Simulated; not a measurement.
# Sc3Au3Rb3, r2SCAN: a self-consistent calculation at fixed positions

Program: an electronic-structure code (development build), plane waves with its own PAW datasets. The cell is a known structure type with other elements put in, at an estimated volume. It was generated, and needn't be a real material.

## Input

Lengths are in Å, energies in eV and positions fractional. Keys for the starting density, mixing and convergence are left out.

```yaml
crystal:
  lattice:
    - [3.8716, 6.705806, 0.0]
    - [-3.8716, 6.705806, 0.0]
    - [0.0, 0.0, 4.744104]
  atoms:
    - { symbol: Sc, position: [0.5618, 0.4382, 0.5] }
    - { symbol: Sc, position: [0.4382, 0.0, 0.5] }
    - { symbol: Sc, position: [0.0, 0.5618, 0.5] }
    - { symbol: Au, position: [0.2434, 0.7566, 0.0] }
    - { symbol: Au, position: [0.7566, 0.0, 0.0] }
    - { symbol: Au, position: [0.0, 0.2434, 0.0] }
    - { symbol: Rb, position: [0.6667, 0.6666, 0.0] }
    - { symbol: Rb, position: [0.3333, 0.3334, 0.0] }
    - { symbol: Rb, position: [0.0, 0.0, 0.5] }
kpoints:
  mp_grid: { grid: [3, 3, 4], shift: [0.0, 0.0, 0.5] }
magnetization:
  spin_polarized: false
scf:
  occupations: { method: fermi_dirac, width: 0.0164 }
  lower_state_search: "off"
hamiltonian:
  pseudopotentials: { kind: paw }
  xc: r2scan
basis:
  ecutwfc: 500
```

## Result

- Free energy: -55739.3414 eV per cell, -6193.2602 eV per atom (its zero depends on the PAW datasets)
- Energy extrapolated to zero smearing: -55739.3376 eV per cell
- Valence electrons: 117
- k-points at the start of the run: 8
- Spin: not polarised

Electrons near each atom are the smooth valence density's integral over a sphere (radii in Å: Sc 1.40, Au 1.40, Rb 1.40). The spheres may overlap, only waves up to 11 Å⁻¹ are summed, and the values aren't ionic charges.

| Atom | Electrons |
|---|---|
| Sc 1 | 9.23 |
| Sc 2 | 9.23 |
| Sc 3 | 9.23 |
| Au 4 | 17.81 |
| Au 5 | 17.81 |
| Au 6 | 17.81 |
| Rb 7 | 7.65 |
| Rb 8 | 7.65 |
| Rb 9 | 7.63 |

Long-wave Fourier components of the smooth valence density, as its integral over the cell times exp(-iG·r), in electrons:

| h k l | d, Å | Re | Im |
|---|---|---|---|
| 0 1 0 | 6.706 | 10.5 | 0.00 |
| 1 0 0 | 6.706 | 10.5 | 0.00 |
| 1 1 0 | 6.706 | 10.5 | 0.00 |
| 0 0 1 | 4.744 | 27.9 | 0.00 |
| 0 1 1 | 3.873 | 10.9 | 0.00 |
| 0 1 -1 | 3.873 | 10.9 | 0.00 |
| 1 0 1 | 3.873 | 10.9 | 0.00 |
| 1 0 -1 | 3.873 | 10.9 | 0.00 |
| 1 1 1 | 3.873 | 10.9 | 0.00 |
| 1 1 -1 | 3.873 | 10.9 | 0.00 |
| 1 2 0 | 3.872 | -5.12 | 16.4 |
| 1 -1 0 | 3.872 | -5.12 | 16.4 |
| 2 1 0 | 3.872 | -5.12 | -16.4 |
| 0 2 0 | 3.353 | 3.40 | 0.00 |

This state isn't known to be the ground state.
